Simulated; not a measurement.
# Cs3AlF6, PBE: a self-consistent calculation at fixed positions

Program: an electronic-structure code (development build), plane waves with its own PAW datasets. The cell is a slab in vacuum. It was generated, and needn't be a real material.

## Input

Lengths are in Å, energies in eV and positions fractional. Keys for the starting density, mixing and convergence are left out.

```yaml
crystal:
  lattice:
    - [6.695014, 0.0, 0.0]
    - [3.291991, -5.491614, 0.0]
    - [0.0, 0.0, 21.44900524]
  atoms:
    - { symbol: Cs, position: [0.817714, 0.774035, 0.41319622] }
    - { symbol: Cs, position: [0.475311, 0.444137, 0.54243012] }
    - { symbol: Cs, position: [0.112528, 0.157009, 0.49104361] }
    - { symbol: Al, position: [0.816986, 0.821061, 0.60371123] }
    - { symbol: F, position: [0.350206, 0.725732, 0.39904021] }
    - { symbol: F, position: [0.913521, 0.932642, 0.57312714] }
    - { symbol: F, position: [0.966826, 0.521959, 0.55207279] }
    - { symbol: F, position: [0.34108, 0.332339, 0.39628878] }
    - { symbol: F, position: [0.715808, 0.339097, 0.39902521] }
    - { symbol: F, position: [0.558274, 0.893182, 0.56020628] }
kpoints:
  mp_grid: { grid: [3, 4, 1], shift: [0.0, 0.5, 0.0] }
magnetization:
  spin_polarized: false
scf:
  occupations: { method: methfessel_paxton, width: 0.0387 }
  lower_state_search: "off"
hamiltonian:
  pseudopotentials: { kind: paw }
  xc: pbe
efield:
  axis: 3
  dipole_correction: true
basis:
  ecutwfc: 420
```

## Result

- Free energy: -22400.7927 eV per cell, -2240.0793 eV per atom (its zero depends on the PAW datasets)
- Energy extrapolated to zero smearing: -22400.7908 eV per cell
- Valence electrons: 72
- k-points at the start of the run: 6
- Spin: not polarised

Electrons near each atom are the smooth valence density's integral over a sphere (radii in Å: Cs 1.40, Al 1.40, F 0.96). The spheres may overlap, only waves up to 11 Å⁻¹ are summed, and the values aren't ionic charges.

| Atom | Electrons |
|---|---|
| Cs 1 | 6.67 |
| Cs 2 | 6.68 |
| Cs 3 | 6.74 |
| Al 4 | 5.54 |
| F 5 | 6.49 |
| F 6 | 6.93 |
| F 7 | 6.72 |
| F 8 | 6.51 |
| F 9 | 6.51 |
| F 10 | 6.72 |

Long-wave Fourier components of the smooth valence density, as its integral over the cell times exp(-iG·r), in electrons:

| h k l | d, Å | Re | Im |
|---|---|---|---|
| 0 0 1 | 21.449 | -63.1 | -5.77 |
| 0 0 2 | 10.725 | 39.9 | 7.24 |
| 0 0 3 | 7.150 | -11.6 | -2.20 |
| 1 0 0 | 5.742 | -1.13 | 4.84 |
| 1 1 0 | 5.691 | -1.79 | 4.99 |
| 1 0 1 | 5.547 | -3.48 | 0.94 |
| 1 0 -1 | 5.547 | 3.81 | -9.00 |
| 1 1 1 | 5.501 | 1.04 | -8.33 |
| 1 1 -1 | 5.501 | 3.55 | 1.30 |
| 0 1 0 | 5.492 | -3.94 | 3.10 |
| 0 0 4 | 5.362 | -12.2 | -8.12 |
| 0 1 1 | 5.320 | -0.49 | 3.07 |
| 0 1 -1 | 5.320 | 6.65 | -7.85 |
| 1 0 2 | 5.062 | 8.31 | -5.78 |

This state isn't known to be the ground state.
